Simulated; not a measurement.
# HgB2Rb2, PBE: a self-consistent calculation at fixed positions

Program: an electronic-structure code (development build), plane waves with its own PAW datasets. The cell is a known structure type with other elements put in, then strained and with its atoms displaced. It was generated, and needn't be a real material.

## Input

Lengths are in Å, energies in eV and positions fractional. Keys for the starting density, mixing and convergence are left out.

```yaml
crystal:
  lattice:
    - [0.000139, 4.133908, -0.001143]
    - [4.13186, 0.000139, -0.001492]
    - [2.068566, 2.068989, -7.115024]
  atoms:
    - { symbol: Hg, position: [0.00943, 0.007781, 0.00764] }
    - { symbol: B, position: [0.12713, 0.124984, 0.735529] }
    - { symbol: B, position: [0.886582, 0.870523, 0.274229] }
    - { symbol: Rb, position: [0.333205, 0.357797, 0.300177] }
    - { symbol: Rb, position: [0.658025, 0.636249, 0.692008] }
kpoints:
  mp_grid: { grid: [5, 5, 3], shift: [0.0, 0.0, 0.0] }
magnetization:
  spin_polarized: false
scf:
  occupations: { method: gaussian, width: 0.2044 }
  lower_state_search: "off"
hamiltonian:
  pseudopotentials: { kind: paw }
  xc: pbe
basis:
  ecutwfc: 420
```

## Result

- Free energy: -20652.0198 eV per cell, -4130.4040 eV per atom (its zero depends on the PAW datasets)
- Energy extrapolated to zero smearing: -20651.9506 eV per cell
- Valence electrons: 44
- k-points at the start of the run: 38
- Spin: not polarised

Electrons near each atom are the smooth valence density's integral over a sphere (radii in Å: Hg 1.40, B 1.15, Rb 1.40). The spheres may overlap, only waves up to 11 Å⁻¹ are summed, and the values aren't ionic charges.

| Atom | Electrons |
|---|---|
| Hg 1 | 19.14 |
| B 2 | 2.67 |
| B 3 | 2.77 |
| Rb 4 | 7.55 |
| Rb 5 | 7.54 |

Long-wave Fourier components of the smooth valence density, as its integral over the cell times exp(-iG·r), in electrons:

| h k l | d, Å | Re | Im |
|---|---|---|---|
| 0 0 1 | 7.114 | 12.5 | -0.98 |
| 1 0 1 | 3.970 | 10.3 | -2.15 |
| 1 0 0 | 3.969 | 12.0 | -1.17 |
| 0 1 1 | 3.969 | 11.7 | -1.75 |
| 0 1 0 | 3.967 | 10.6 | -0.82 |
| 0 0 2 | 3.557 | 2.91 | -1.53 |
| 1 0 2 | 3.117 | 18.4 | -1.10 |
| 0 1 2 | 3.116 | 18.8 | -1.17 |
| 1 0 -1 | 3.115 | 19.1 | -0.08 |
| 0 1 -1 | 3.114 | 18.7 | -0.16 |
| 1 1 1 | 2.922 | 22.6 | -1.48 |
| 1 -1 0 | 2.922 | 22.7 | -0.22 |
| 1 1 2 | 2.704 | 7.86 | -2.49 |
| 1 -1 -1 | 2.703 | 7.65 | 0.50 |

This state isn't known to be the ground state.
